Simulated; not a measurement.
# NiV2Te4, r2SCAN: a self-consistent calculation at fixed positions

Program: an electronic-structure code (development build), plane waves with its own PAW datasets. The cell is a known structure type with other elements put in, then strained and with its atoms displaced. It was generated, and needn't be a real material.

## Input

Lengths are in Å, energies in eV and positions fractional. Keys for the starting density, mixing and convergence are left out.

```yaml
crystal:
  lattice:
    - [-0.093291, 3.770796, 0.052499]
    - [7.351049, -2.061001, 0.087087]
    - [3.030632, -0.158908, -5.53964]
  atoms:
    - { symbol: Ni, position: [0.049153, 0.027182, 0.004537] }
    - { symbol: V, position: [0.779037, 0.486904, 0.317878] }
    - { symbol: V, position: [0.280183, 0.520854, 0.68846] }
    - { symbol: Te, position: [0.650621, 0.264493, 0.008062] }
    - { symbol: Te, position: [0.376139, 0.717392, 0.981273] }
    - { symbol: Te, position: [0.088621, 0.191422, 0.553672] }
    - { symbol: Te, position: [0.880909, 0.793248, 0.440677] }
kpoints:
  mp_grid: { grid: [5, 3, 3], shift: [0.5, 0.5, 0.5] }
magnetization:
  spin_polarized: false
scf:
  occupations: { method: fermi_dirac }
  lower_state_search: "off"
hamiltonian:
  pseudopotentials: { kind: paw }
  xc: r2scan
basis:
  ecutwfc: 500
```

## Result

- Free energy: -39659.9878 eV per cell, -5665.7125 eV per atom (its zero depends on the PAW datasets)
- Energy extrapolated to zero smearing: -39659.8801 eV per cell
- Valence electrons: 108
- k-points at the start of the run: 23
- Spin: not polarised

Electrons near each atom are the smooth valence density's integral over a sphere (radii in Å: Ni 1.38, V 1.40, Te 1.40). The spheres may overlap, only waves up to 11 Å⁻¹ are summed, and the values aren't ionic charges.

| Atom | Electrons |
|---|---|
| Ni 1 | 17.71 |
| V 2 | 12.03 |
| V 3 | 12.09 |
| Te 4 | 14.23 |
| Te 5 | 14.16 |
| Te 6 | 14.21 |
| Te 7 | 14.30 |

Long-wave Fourier components of the smooth valence density, as its integral over the cell times exp(-iG·r), in electrons:

| h k l | d, Å | Re | Im |
|---|---|---|---|
| 0 1 0 | 6.460 | -1.84 | -2.10 |
| 0 1 1 | 5.751 | 17.6 | -4.06 |
| 0 0 1 | 5.584 | 9.14 | 0.16 |
| 1 -1 0 | 3.644 | 16.5 | 1.14 |
| 0 2 1 | 3.620 | 10.9 | -5.68 |
| 1 0 0 | 3.588 | 17.0 | -1.69 |
| 0 1 -1 | 3.496 | 8.89 | -2.54 |
| 1 -1 -1 | 3.304 | 7.42 | -2.23 |
| 0 2 0 | 3.230 | -4.59 | -9.35 |
| 1 0 1 | 3.167 | 6.82 | -8.52 |
| 0 1 2 | 3.152 | 13.1 | -5.38 |
| 1 -2 -1 | 2.997 | 24.7 | -1.23 |
| 1 0 -1 | 2.889 | -31.8 | -1.09 |
| 1 -2 0 | 2.877 | 26.7 | -3.04 |

This state isn't known to be the ground state.
